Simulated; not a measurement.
# Br5Sr, r2SCAN: a self-consistent calculation at fixed positions

Program: an electronic-structure code (development build), plane waves with its own PAW datasets. The cell is a known structure type with other elements put in, then strained and with its atoms displaced. It was generated, and needn't be a real material.

## Input

Lengths are in Å, energies in eV and positions fractional. Keys for the starting density, mixing and convergence are left out.

```yaml
crystal:
  lattice:
    - [6.342458, 0.122242, 0.20996]
    - [-3.065364, 5.317961, -0.019475]
    - [0.172276, 0.081012, 5.271148]
  atoms:
    - { symbol: Br, position: [0.507692, 0.986927, 0.526532] }
    - { symbol: Br, position: [0.483703, 0.461551, 0.508549] }
    - { symbol: Br, position: [0.029964, 0.570509, 0.52135] }
    - { symbol: Sr, position: [0.959153, 0.009315, 0.992151] }
    - { symbol: Br, position: [0.347202, 0.676763, 0.04439] }
    - { symbol: Br, position: [0.687032, 0.365896, 0.060536] }
kpoints:
  mp_grid: { grid: [3, 4, 4], shift: [0.0, 0.5, 0.0] }
magnetization:
  spin_polarized: false
scf:
  occupations: { method: fermi_dirac, width: 0.0393 }
  lower_state_search: "off"
hamiltonian:
  pseudopotentials: { kind: paw }
  xc: r2scan
basis:
  ecutwfc: 500
```

## Result

- Free energy: -17522.1610 eV per cell, -2920.3602 eV per atom (its zero depends on the PAW datasets)
- Energy extrapolated to zero smearing: -17522.1424 eV per cell
- Valence electrons: 45
- k-points at the start of the run: 24
- Spin: not polarised

Electrons near each atom are the smooth valence density's integral over a sphere (radii in Å: Br 1.40, Sr 1.40). The spheres may overlap, only waves up to 11 Å⁻¹ are summed, and the values aren't ionic charges.

| Atom | Electrons |
|---|---|
| Br 1 | 5.95 |
| Br 2 | 5.94 |
| Br 3 | 5.96 |
| Sr 4 | 7.81 |
| Br 5 | 6.02 |
| Br 6 | 6.01 |

Long-wave Fourier components of the smooth valence density, as its integral over the cell times exp(-iG·r), in electrons:

| h k l | d, Å | Re | Im |
|---|---|---|---|
| 1 0 0 | 5.545 | -3.73 | 1.15 |
| 0 1 0 | 5.374 | -3.62 | 1.86 |
| 1 -1 0 | 5.367 | -3.39 | 0.72 |
| 0 0 1 | 5.261 | 1.54 | -1.15 |
| 1 0 1 | 3.962 | 6.52 | 3.99 |
| 1 -1 1 | 3.835 | 5.41 | 3.39 |
| 0 1 1 | 3.816 | 4.67 | 1.03 |
| 0 1 -1 | 3.705 | 5.19 | -2.37 |
| 1 0 -1 | 3.686 | 5.14 | 1.54 |
| 1 -1 -1 | 3.683 | 5.87 | 2.31 |
| 1 1 0 | 3.169 | 7.83 | 2.34 |
| 2 -1 0 | 3.164 | 6.97 | 1.37 |
| 1 -2 0 | 3.069 | 6.52 | 6.25 |
| 2 -1 1 | 2.793 | 10.5 | 1.01 |

This state isn't known to be the ground state.
